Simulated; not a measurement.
# F10Li4B2, a composed functional: a self-consistent calculation at fixed positions

Program: an electronic-structure code (development build), plane waves with its own PAW datasets. The cell is a known structure type with other elements put in, at an estimated volume. It was generated, and needn't be a real material.

## Input

Lengths are in Å, energies in eV and positions fractional. Keys for the starting density, mixing and convergence are left out.

```yaml
crystal:
  lattice:
    - [0.0, 4.868137, 0.0]
    - [4.927168, -2.434068, 0.0]
    - [2.752691, 0.0, -6.748626]
  atoms:
    - { symbol: F, position: [0.2098, 0.0, 0.75] }
    - { symbol: F, position: [0.7902, 0.0, 0.25] }
    - { symbol: F, position: [0.0256, 0.3544, 0.8544] }
    - { symbol: F, position: [0.6712, 0.6456, 0.6456] }
    - { symbol: F, position: [0.9744, 0.6456, 0.1456] }
    - { symbol: F, position: [0.3288, 0.3544, 0.3544] }
    - { symbol: Li, position: [0.6477, 0.277, 0.7507] }
    - { symbol: Li, position: [0.3707, 0.723, 0.7493] }
    - { symbol: Li, position: [0.3523, 0.723, 0.2493] }
    - { symbol: Li, position: [0.6293, 0.277, 0.2507] }
    - { symbol: B, position: [0.0, 0.0, 0.0] }
    - { symbol: B, position: [0.0, 0.0, 0.5] }
    - { symbol: F, position: [0.3941, 0.1732, 0.0442] }
    - { symbol: F, position: [0.2209, 0.8268, 0.4558] }
    - { symbol: F, position: [0.6059, 0.8268, 0.9558] }
    - { symbol: F, position: [0.7791, 0.1732, 0.5442] }
kpoints:
  mp_grid: { grid: [4, 4, 3], shift: [0.0, 0.5, 0.0] }
magnetization:
  spin_polarized: false
scf:
  occupations: { method: fermi_dirac, width: 0.0276 }
  lower_state_search: "off"
hamiltonian:
  pseudopotentials: { kind: paw }
  xc: { exchange: { slater: 0.76, pbe: 0.24 }, correlation: pbe }
basis:
  ecutwfc: 420
```

## Result

- Free energy: -9007.5098 eV per cell, -562.9694 eV per atom (its zero depends on the PAW datasets)
- Energy extrapolated to zero smearing: -9007.5098 eV per cell
- Valence electrons: 88
- k-points at the start of the run: 16
- Spin: not polarised

Electrons near each atom are the smooth valence density's integral over a sphere (radii in Å: F 0.96, Li 1.40, B 1.15). The spheres may overlap, only waves up to 11 Å⁻¹ are summed, and the values aren't ionic charges.

| Atom | Electrons |
|---|---|
| F 1 | 6.60 |
| F 2 | 6.60 |
| F 3 | 6.64 |
| F 4 | 6.64 |
| F 5 | 6.64 |
| F 6 | 6.64 |
| Li 7 | 3.66 |
| Li 8 | 3.66 |
| Li 9 | 3.66 |
| Li 10 | 3.66 |
| B 11 | 2.17 |
| B 12 | 2.17 |
| F 13 | 6.62 |
| F 14 | 6.62 |
| F 15 | 6.62 |
| F 16 | 6.62 |

Long-wave Fourier components of the smooth valence density, as its integral over the cell times exp(-iG·r), in electrons:

| h k l | d, Å | Re | Im |
|---|---|---|---|
| 0 1 0 | 4.562 | 10.7 | 0.00 |
| 1 0 0 | 4.295 | -0.51 | 0.00 |
| 1 -1 0 | 4.295 | -0.51 | 0.00 |
| 1 -1 -1 | 3.956 | 1.35 | 0.00 |
| 1 0 1 | 3.956 | -1.35 | 0.00 |
| 0 1 2 | 3.394 | 11.7 | 0.00 |
| 0 0 2 | 3.374 | -3.40 | 0.00 |
| 1 0 -1 | 3.363 | 0.40 | 0.00 |
| 1 -1 1 | 3.363 | -0.40 | 0.00 |
| 1 0 2 | 2.917 | 9.58 | 0.00 |
| 1 -1 -2 | 2.917 | 9.58 | 0.00 |
| 1 1 1 | 2.717 | 3.19 | 0.00 |
| 1 -2 -1 | 2.717 | -3.19 | 0.00 |
| 1 1 0 | 2.579 | -1.33 | 0.00 |

This state isn't known to be the ground state.
